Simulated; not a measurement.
# HgGeCu2S4, PBE: a self-consistent calculation at fixed positions

Program: an electronic-structure code (development build), plane waves with its own PAW datasets. The cell is a known structure type with other elements put in, then strained and with its atoms displaced. It was generated, and needn't be a real material.

## Input

Lengths are in Å, energies in eV and positions fractional. Keys for the starting density, mixing and convergence are left out.

```yaml
crystal:
  lattice:
    - [0.030495, 5.29727, -0.004733]
    - [5.22006, 0.030495, 0.016472]
    - [2.609248, 2.668489, -5.203782]
  atoms:
    - { symbol: Hg, position: [0.985097, 0.982974, 0.007712] }
    - { symbol: Ge, position: [0.499484, 0.512575, 0.993993] }
    - { symbol: Cu, position: [0.24358, 0.743751, 0.493903] }
    - { symbol: Cu, position: [0.749277, 0.235539, 0.510236] }
    - { symbol: S, position: [0.600343, 0.606622, 0.265228] }
    - { symbol: S, position: [0.40113, 0.871659, 0.728649] }
    - { symbol: S, position: [0.129587, 0.119844, 0.271407] }
    - { symbol: S, position: [0.884496, 0.387656, 0.720579] }
kpoints:
  mp_grid: { grid: [4, 4, 4], shift: [0.0, 0.5, 0.5] }
magnetization:
  spin_polarized: false
scf:
  occupations: { method: fermi_dirac }
  lower_state_search: "off"
hamiltonian:
  pseudopotentials: { kind: paw }
  xc: pbe
basis:
  ecutwfc: 420
```

## Result

- Free energy: -34968.2800 eV per cell, -4371.0350 eV per atom (its zero depends on the PAW datasets)
- Energy extrapolated to zero smearing: -34968.2783 eV per cell
- Valence electrons: 96
- k-points at the start of the run: 32
- Spin: not polarised

Electrons near each atom are the smooth valence density's integral over a sphere (radii in Å: Hg 1.40, Ge 1.40, Cu 1.40, S 1.32). The spheres may overlap, only waves up to 11 Å⁻¹ are summed, and the values aren't ionic charges.

| Atom | Electrons |
|---|---|
| Hg 1 | 18.94 |
| Ge 2 | 13.27 |
| Cu 3 | 19.19 |
| Cu 4 | 19.14 |
| S 5 | 5.65 |
| S 6 | 5.62 |
| S 7 | 5.58 |
| S 8 | 5.62 |

Long-wave Fourier components of the smooth valence density, as its integral over the cell times exp(-iG·r), in electrons:

| h k l | d, Å | Re | Im |
|---|---|---|---|
| 0 0 1 | 5.210 | -8.10 | 0.03 |
| 1 0 1 | 4.725 | 1.14 | 0.44 |
| 1 0 0 | 4.718 | 4.33 | 1.25 |
| 0 1 0 | 4.679 | 4.85 | 2.72 |
| 0 1 1 | 4.655 | 4.91 | 1.66 |
| 1 1 1 | 3.740 | -6.57 | -0.59 |
| 1 -1 0 | 3.696 | -6.56 | 2.53 |
| 1 1 0 | 3.043 | 51.2 | -6.23 |
| 1 1 2 | 3.033 | 50.8 | 13.6 |
| 1 -1 1 | 3.023 | 50.9 | -11.8 |
| 1 -1 -1 | 3.007 | 51.9 | 10.3 |
| 1 0 2 | 2.907 | 7.28 | -0.69 |
| 1 0 -1 | 2.902 | 4.02 | 1.94 |
| 0 1 -1 | 2.900 | 0.91 | 2.96 |

This state isn't known to be the ground state.
